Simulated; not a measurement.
# Re4N2, PBEsol +U: a self-consistent calculation at fixed positions

Program: an electronic-structure code (development build), plane waves with its own PAW datasets. The cell is a known structure type with other elements put in, then strained and with its atoms displaced. It was generated, and needn't be a real material.

## Input

Lengths are in Å, energies in eV and positions fractional. Keys for the starting density, mixing and convergence are left out.

```yaml
crystal:
  lattice:
    - [2.988935, 0.005373, 0.035617]
    - [0.008672, 4.991779, 0.021318]
    - [0.054226, 0.020109, 4.58574]
  atoms:
    - { symbol: Re, position: [0.939752, 0.295951, 0.262251] }
    - { symbol: Re, position: [0.507979, 0.160143, 0.756173] }
    - { symbol: Re, position: [0.010844, 0.692047, 0.721762] }
    - { symbol: Re, position: [0.520561, 0.850338, 0.246146] }
    - { symbol: "N", position: [0.997987, 0.004261, 0.009048] }
    - { symbol: "N", position: [0.49835, 0.500496, 0.478981] }
kpoints:
  mp_grid: { grid: [6, 4, 4], shift: [0.0, 0.5, 0.5] }
magnetization:
  spin_polarized: false
scf:
  occupations: { method: fermi_dirac }
hamiltonian:
  pseudopotentials: { kind: paw }
  xc: pbesol
  hubbard:
    projectors: atomic
    sites: [{ species: Re, l: d, u: 3.85, j: 0.82 }]
    double_counting: amf
basis:
  ecutwfc: 420
```

## Result

- Free energy: -43702.4836 eV per cell, -7283.7473 eV per atom (its zero depends on the PAW datasets)
- Energy extrapolated to zero smearing: -43702.4115 eV per cell
- Valence electrons: 70
- k-points at the start of the run: 48
- Spin: not polarised

Electrons near each atom are the smooth valence density's integral over a sphere (radii in Å: Re 1.40, N 1.02). The spheres may overlap, only waves up to 11 Å⁻¹ are summed, and the values aren't ionic charges.

| Atom | Electrons |
|---|---|
| Re 1 | 14.50 |
| Re 2 | 14.25 |
| Re 3 | 14.09 |
| Re 4 | 14.45 |
| N 5 | 5.59 |
| N 6 | 5.32 |

Eigenvalues of the Hubbard occupation matrices (for one spin):

- Re 1 5d: 0.69 0.71 0.73 0.75 0.77
- Re 2 5d: 0.69 0.70 0.72 0.76 0.78
- Re 3 5d: 0.68 0.70 0.72 0.76 0.77
- Re 4 5d: 0.70 0.71 0.73 0.75 0.77

Long-wave Fourier components of the smooth valence density, as the integral over the cell of the density times exp(-iG·r), in electrons:

| h k l | d, Å | Re | Im |
|---|---|---|---|
| 0 1 0 | 4.992 | 5.78 | -0.83 |
| 0 0 1 | 4.585 | -2.16 | -0.93 |
| 0 1 1 | 3.391 | 5.89 | -1.97 |
| 0 1 -1 | 3.362 | 10.0 | -0.21 |
| 1 0 0 | 2.988 | -0.57 | 4.02 |
| 1 1 0 | 2.568 | -3.65 | 0.71 |
| 1 -1 0 | 2.560 | -8.55 | -0.25 |
| 1 0 1 | 2.531 | 6.97 | 0.53 |
| 0 2 0 | 2.496 | -9.63 | -0.64 |
| 1 0 -1 | 2.477 | 0.03 | -0.56 |
| 0 0 2 | 2.292 | -17.5 | -0.58 |
| 1 1 1 | 2.264 | -19.9 | -2.01 |
| 1 -1 1 | 2.251 | 19.4 | 0.71 |
| 1 -1 -1 | 2.220 | -17.9 | 0.44 |

This state isn't known to be the ground state.
